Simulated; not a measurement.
# LaB2Co2, r2SCAN: a self-consistent calculation at fixed positions

Program: an electronic-structure code (development build), plane waves with its own PAW datasets. The cell is a known structure type with other elements put in, then strained and with its atoms displaced. It was generated, and needn't be a real material.

## Input

Lengths are in Å, energies in eV and positions fractional. Keys for the starting density, mixing and convergence are left out.

```yaml
crystal:
  lattice:
    - [0.047079, 3.704617, -0.029539]
    - [3.676567, 0.047079, 0.055963]
    - [1.791626, 1.912901, -4.746859]
  atoms:
    - { symbol: La, position: [0.017788, 0.953572, 0.986219] }
    - { symbol: B, position: [0.353322, 0.385323, 0.229074] }
    - { symbol: B, position: [0.600476, 0.581219, 0.779219] }
    - { symbol: Co, position: [0.767672, 0.238244, 0.512354] }
    - { symbol: Co, position: [0.236219, 0.743863, 0.527903] }
kpoints:
  mp_grid: { grid: [5, 5, 4], shift: [0.0, 0.0, 0.0] }
magnetization:
  spin_polarized: false
scf:
  occupations: { method: fermi_dirac }
  lower_state_search: "off"
hamiltonian:
  pseudopotentials: { kind: paw }
  xc: r2scan
basis:
  ecutwfc: 500
```

## Result

- Free energy: -16840.6811 eV per cell, -3368.1362 eV per atom (its zero depends on the PAW datasets)
- Energy extrapolated to zero smearing: -16840.6319 eV per cell
- Valence electrons: 51
- k-points at the start of the run: 51
- Spin: not polarised

Electrons near each atom are the smooth valence density's integral over a sphere (radii in Å: La 1.40, B 1.15, Co 1.39). The spheres may overlap, only waves up to 11 Å⁻¹ are summed, and the values aren't ionic charges.

| Atom | Electrons |
|---|---|
| La 1 | 8.47 |
| B 2 | 2.66 |
| B 3 | 2.80 |
| Co 4 | 16.99 |
| Co 5 | 16.97 |

Long-wave Fourier components of the smooth valence density, as its integral over the cell times exp(-iG·r), in electrons:

| h k l | d, Å | Re | Im |
|---|---|---|---|
| 0 0 1 | 4.758 | -21.9 | 4.40 |
| 1 0 1 | 3.470 | 1.03 | -0.28 |
| 0 1 0 | 3.463 | 2.56 | 1.21 |
| 1 0 0 | 3.432 | 5.30 | -0.94 |
| 0 1 1 | 3.393 | 0.50 | 1.78 |
| 1 1 1 | 2.643 | -18.3 | 3.29 |
| 1 -1 0 | 2.575 | -18.2 | 0.53 |
| 0 1 -1 | 2.438 | 4.02 | 0.79 |
| 1 0 2 | 2.429 | 3.40 | 0.20 |
| 1 0 -1 | 2.390 | 0.15 | -0.65 |
| 0 0 2 | 2.379 | 21.8 | -4.96 |
| 0 1 2 | 2.366 | 5.61 | 0.63 |
| 1 1 0 | 2.320 | 23.9 | 1.40 |
| 1 1 2 | 2.300 | 23.2 | -3.65 |

This state isn't known to be the ground state.
